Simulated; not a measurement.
# Co2Cr4, r2SCAN: a self-consistent calculation at fixed positions

Program: an electronic-structure code (development build), plane waves with its own PAW datasets. The cell is strained, with displaced atoms. It was generated, and needn't be a real material.

## Input

Lengths are in Å, energies in eV and positions fractional. Keys for the starting density, mixing and convergence are left out.

```yaml
crystal:
  lattice:
    - [0.003118, 4.105817, 4.111161]
    - [4.116461, -0.003399, 4.117678]
    - [4.116465, 4.112338, -0.003404]
  atoms:
    - { symbol: Co, position: [0.011378, 0.986708, 0.996625] }
    - { symbol: Co, position: [0.22365, 0.247877, 0.260157] }
    - { symbol: Cr, position: [0.639573, 0.630504, 0.610985] }
    - { symbol: Cr, position: [0.124144, 0.631437, 0.616684] }
    - { symbol: Cr, position: [0.650142, 0.630616, 0.091529] }
    - { symbol: Cr, position: [0.667591, 0.132713, 0.610098] }
kpoints:
  mp_grid: { grid: [4, 4, 4], shift: [0.0, 0.5, 0.5] }
magnetization:
  spin_polarized: false
scf:
  occupations: { method: cold, width: 0.035 }
  lower_state_search: "off"
hamiltonian:
  pseudopotentials: { kind: paw }
  xc: r2scan
basis:
  ecutwfc: 500
```

## Result

- Free energy: -23774.8880 eV per cell, -3962.4813 eV per atom (its zero depends on the PAW datasets)
- Energy extrapolated to zero smearing: -23774.8879 eV per cell
- Valence electrons: 90
- k-points at the start of the run: 32
- Spin: not polarised

Electrons near each atom are the smooth valence density's integral over a sphere (radii in Å: Co 1.39, Cr 1.40). The spheres may overlap, only waves up to 11 Å⁻¹ are summed, and the values aren't ionic charges.

| Atom | Electrons |
|---|---|
| Co 1 | 15.76 |
| Co 2 | 15.77 |
| Cr 3 | 12.74 |
| Cr 4 | 12.75 |
| Cr 5 | 12.74 |
| Cr 6 | 12.74 |

Long-wave Fourier components of the smooth valence density, as its integral over the cell times exp(-iG·r), in electrons:

| h k l | d, Å | Re | Im |
|---|---|---|---|
| 0 0 1 | 4.754 | -2.86 | 1.87 |
| 0 1 0 | 4.754 | -0.94 | 3.37 |
| 1 1 1 | 4.749 | -4.36 | 0.22 |
| 1 0 0 | 4.744 | 5.58 | 4.63 |
| 1 1 0 | 4.116 | 0.53 | -2.64 |
| 0 1 1 | 4.115 | -1.80 | 2.06 |
| 1 0 1 | 4.111 | -3.16 | -2.05 |
| 0 1 -1 | 2.912 | 25.1 | 3.31 |
| 1 2 1 | 2.911 | 25.0 | 5.72 |
| 1 1 2 | 2.909 | 25.0 | -1.76 |
| 1 0 -1 | 2.909 | 24.3 | 0.51 |
| 1 -1 0 | 2.907 | 24.7 | -0.18 |
| 2 1 1 | 2.905 | 23.2 | -1.67 |
| 1 2 0 | 2.484 | 23.5 | 19.0 |

This state isn't known to be the ground state.
